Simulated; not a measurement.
# Mn2Au2O8, r2SCAN: a self-consistent calculation at fixed positions

Program: an electronic-structure code (development build), plane waves with its own PAW datasets. The cell is a known structure type with other elements put in, at an estimated volume. It was generated, and needn't be a real material.

## Input

Lengths are in Å, energies in eV and positions fractional. Keys for the starting density, mixing and convergence are left out.

```yaml
crystal:
  lattice:
    - [2.857239, 4.3244, 0.0]
    - [2.857239, -4.3244, 0.0]
    - [0.0, 0.0, -6.669377]
  atoms:
    - { symbol: Mn, position: [0.0, 0.0, 0.0] }
    - { symbol: Mn, position: [0.0, 0.0, 0.5] }
    - { symbol: Au, position: [0.36038, 0.63962, 0.75] }
    - { symbol: Au, position: [0.63962, 0.36038, 0.25] }
    - { symbol: O, position: [0.2474, 0.7526, 0.9586] }
    - { symbol: O, position: [0.7526, 0.2474, 0.4586] }
    - { symbol: O, position: [0.7526, 0.2474, 0.0414] }
    - { symbol: O, position: [0.2474, 0.7526, 0.5414] }
    - { symbol: O, position: [0.7188, 0.7738, 0.75] }
    - { symbol: O, position: [0.2812, 0.2262, 0.25] }
    - { symbol: O, position: [0.7738, 0.7188, 0.25] }
    - { symbol: O, position: [0.2262, 0.2812, 0.75] }
kpoints:
  mp_grid: { grid: [4, 4, 3], shift: [0.0, 0.0, 0.0] }
magnetization:
  spin_polarized: false
scf:
  occupations: { method: fermi_dirac, width: 0.0453 }
  lower_state_search: "off"
hamiltonian:
  pseudopotentials: { kind: paw }
  xc: r2scan
basis:
  ecutwfc: 500
```

## Result

- Free energy: -38650.1682 eV per cell, -3220.8474 eV per atom (its zero depends on the PAW datasets)
- Energy extrapolated to zero smearing: -38650.1315 eV per cell
- Valence electrons: 116
- k-points at the start of the run: 14
- Spin: not polarised

Electrons near each atom are the smooth valence density's integral over a sphere (radii in Å: Mn 1.40, Au 1.40, O 0.95). The spheres may overlap, only waves up to 11 Å⁻¹ are summed, and the values aren't ionic charges.

| Atom | Electrons |
|---|---|
| Mn 1 | 14.07 |
| Mn 2 | 14.07 |
| Au 3 | 20.26 |
| Au 4 | 20.26 |
| O 5 | 5.79 |
| O 6 | 5.79 |
| O 7 | 5.79 |
| O 8 | 5.79 |
| O 9 | 5.82 |
| O 10 | 5.82 |
| O 11 | 5.82 |
| O 12 | 5.82 |

Long-wave Fourier components of the smooth valence density, as its integral over the cell times exp(-iG·r), in electrons:

| h k l | d, Å | Re | Im |
|---|---|---|---|
| 0 1 0 | 4.768 | 5.81 | 0.00 |
| 1 0 0 | 4.768 | 5.81 | 0.00 |
| 1 -1 0 | 4.324 | 17.6 | 0.00 |
| 0 1 1 | 3.879 | -26.1 | 0.00 |
| 0 1 -1 | 3.879 | 26.1 | 0.00 |
| 1 0 1 | 3.879 | 26.1 | 0.00 |
| 1 0 -1 | 3.879 | -26.1 | 0.00 |
| 1 -1 1 | 3.628 | -32.0 | 0.00 |
| 1 -1 -1 | 3.628 | 32.0 | 0.00 |
| 0 0 2 | 3.335 | -5.36 | 0.00 |
| 1 1 0 | 2.857 | 41.6 | 0.00 |
| 0 1 2 | 2.733 | 33.5 | 0.00 |
| 0 1 -2 | 2.733 | 33.5 | 0.00 |
| 1 0 2 | 2.733 | 33.5 | 0.00 |

This state isn't known to be the ground state.
